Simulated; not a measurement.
# Ni10Lu2, PBE: a self-consistent calculation at fixed positions

Program: an electronic-structure code (development build), plane waves with its own PAW datasets. The cell is a known structure type with other elements put in, at an estimated volume. It was generated, and needn't be a real material.

## Input

Lengths are in Å, energies in eV and positions fractional. Keys for the starting density, mixing and convergence are left out.

```yaml
crystal:
  lattice:
    - [4.961649, 0.0, 0.0]
    - [-2.480824, 4.296916, 0.0]
    - [0.0, 0.0, 8.195427]
  atoms:
    - { symbol: Ni, position: [0.3333, 0.6667, 0.642] }
    - { symbol: Ni, position: [0.6666, 0.3333, 0.142] }
    - { symbol: Ni, position: [0.167, 0.833, 0.953] }
    - { symbol: Ni, position: [0.334, 0.167, 0.453] }
    - { symbol: Ni, position: [0.167, 0.334, 0.953] }
    - { symbol: Ni, position: [0.833, 0.167, 0.453] }
    - { symbol: Ni, position: [0.666, 0.833, 0.953] }
    - { symbol: Ni, position: [0.833, 0.666, 0.453] }
    - { symbol: Ni, position: [0.0, 0.0, 0.185] }
    - { symbol: Ni, position: [0.0, 0.0, 0.685] }
    - { symbol: Lu, position: [0.3333, 0.6667, 0.25] }
    - { symbol: Lu, position: [0.6666, 0.3333, 0.75] }
kpoints:
  mp_grid: { grid: [4, 4, 3], shift: [0.0, 0.0, 0.5] }
magnetization:
  spin_polarized: false
scf:
  occupations: { method: fermi_dirac }
  lower_state_search: "off"
hamiltonian:
  pseudopotentials: { kind: paw }
  xc: pbe
basis:
  ecutwfc: 420
```

## Result

- Free energy: -87864.1829 eV per cell, -7322.0152 eV per atom (its zero depends on the PAW datasets)
- Energy extrapolated to zero smearing: -87863.8455 eV per cell
- Valence electrons: 230
- k-points at the start of the run: 17
- Spin: not polarised

Electrons near each atom are the smooth valence density's integral over a sphere (radii in Å: Ni 1.38, Lu 1.40). The spheres may overlap, only waves up to 11 Å⁻¹ are summed, and the values aren't ionic charges.

| Atom | Electrons |
|---|---|
| Ni 1 | 17.17 |
| Ni 2 | 17.17 |
| Ni 3 | 17.69 |
| Ni 4 | 17.69 |
| Ni 5 | 17.69 |
| Ni 6 | 17.69 |
| Ni 7 | 17.69 |
| Ni 8 | 17.69 |
| Ni 9 | 17.68 |
| Ni 10 | 17.68 |
| Lu 11 | 22.85 |
| Lu 12 | 22.85 |

Long-wave Fourier components of the smooth valence density, as its integral over the cell times exp(-iG·r), in electrons:

| h k l | d, Å | Re | Im |
|---|---|---|---|
| 0 1 0 | 4.297 | 10.6 | 0.00 |
| 1 0 0 | 4.297 | 10.5 | -0.01 |
| 1 -1 0 | 4.297 | 10.5 | -0.01 |
| 0 0 2 | 4.098 | 9.04 | -1.15 |
| 0 1 1 | 3.806 | 5.71 | 8.67 |
| 0 1 -1 | 3.806 | -5.71 | 8.67 |
| 1 0 1 | 3.806 | -5.72 | -8.67 |
| 1 0 -1 | 3.806 | 5.71 | -8.67 |
| 1 -1 1 | 3.806 | 5.72 | 8.67 |
| 1 -1 -1 | 3.806 | -5.71 | 8.67 |
| 0 1 2 | 2.965 | 12.5 | 0.92 |
| 0 1 -2 | 2.965 | 12.5 | -0.92 |
| 1 0 2 | 2.965 | 12.5 | 0.93 |
| 1 0 -2 | 2.965 | 12.5 | -0.92 |

This state isn't known to be the ground state.
